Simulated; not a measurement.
# Pb2I2F2, HSE06: a self-consistent calculation at fixed positions

Program: an electronic-structure code (development build), plane waves with its own PAW datasets. The cell is strained, with displaced atoms. It was generated, and needn't be a real material.

## Input

Lengths are in Å, energies in eV and positions fractional. Keys for the starting density, mixing and convergence are left out.

```yaml
crystal:
  lattice:
    - [4.256549, 0.000181, -0.000746]
    - [0.000181, 4.260592, 0.001261]
    - [-0.001548, 0.002618, 8.841499]
  atoms:
    - { symbol: Pb, position: [0.246051, 0.277061, 0.168122] }
    - { symbol: Pb, position: [0.729586, 0.765406, 0.830822] }
    - { symbol: I, position: [0.253567, 0.214715, 0.667633] }
    - { symbol: I, position: [0.7503, 0.704924, 0.340172] }
    - { symbol: F, position: [0.724319, 0.254131, 0.996555] }
    - { symbol: F, position: [0.234729, 0.746916, 0.000783] }
kpoints:
  mp_grid: { grid: [3, 3, 1], shift: [0, 0, 0] }
magnetization:
  spin_polarized: false
scf:
  occupations: { method: gaussian, width: 0.075 }
hamiltonian:
  pseudopotentials: { kind: paw }
  xc: hse06
basis:
  ecutwfc: 420
```

## Result

The hybrid ran on the mesh above. Its free energy and density were then corrected to a 4×4×2 mesh, by adding the change that a PBE run showed between the two meshes.

- Free energy: -40474.8261 eV per cell, -6745.8044 eV per atom (its zero depends on the PAW datasets)
- Valence electrons: 76
- k-points at the start of the run: 5
- Spin: not polarised

Electrons near each atom are the smooth valence density's integral over a sphere (radii in Å: Pb 1.40, I 1.40, F 0.96). The spheres may overlap, only waves up to 11 Å⁻¹ are summed, and the values aren't ionic charges.

| Atom | Electrons |
|---|---|
| Pb 1 | 11.71 |
| Pb 2 | 11.72 |
| I 3 | 15.13 |
| I 4 | 15.12 |
| F 5 | 6.71 |
| F 6 | 6.71 |

Long-wave Fourier components of the smooth valence density, as its integral over the cell times exp(-iG·r), in electrons:

| h k l | d, Å | Re | Im |
|---|---|---|---|
| 0 0 1 | 8.841 | 9.72 | 0.56 |
| 0 0 2 | 4.421 | -10.0 | 0.75 |
| 0 1 0 | 4.261 | -1.76 | -0.11 |
| 1 0 0 | 4.256 | -1.67 | -0.13 |
| 0 1 1 | 3.839 | 4.48 | 6.90 |
| 0 1 -1 | 3.837 | -4.68 | -7.70 |
| 1 0 -1 | 3.836 | -5.57 | 0.85 |
| 1 0 1 | 3.835 | 4.13 | -2.15 |
| 0 1 2 | 3.069 | -30.1 | -2.09 |
| 0 1 -2 | 3.067 | 30.2 | 3.72 |
| 1 0 -2 | 3.067 | 31.5 | 1.59 |
| 1 0 2 | 3.066 | -31.2 | -0.03 |
| 1 1 0 | 3.011 | -23.5 | -2.63 |
| 1 -1 0 | 3.011 | 23.2 | -3.71 |

This state isn't known to be the ground state.
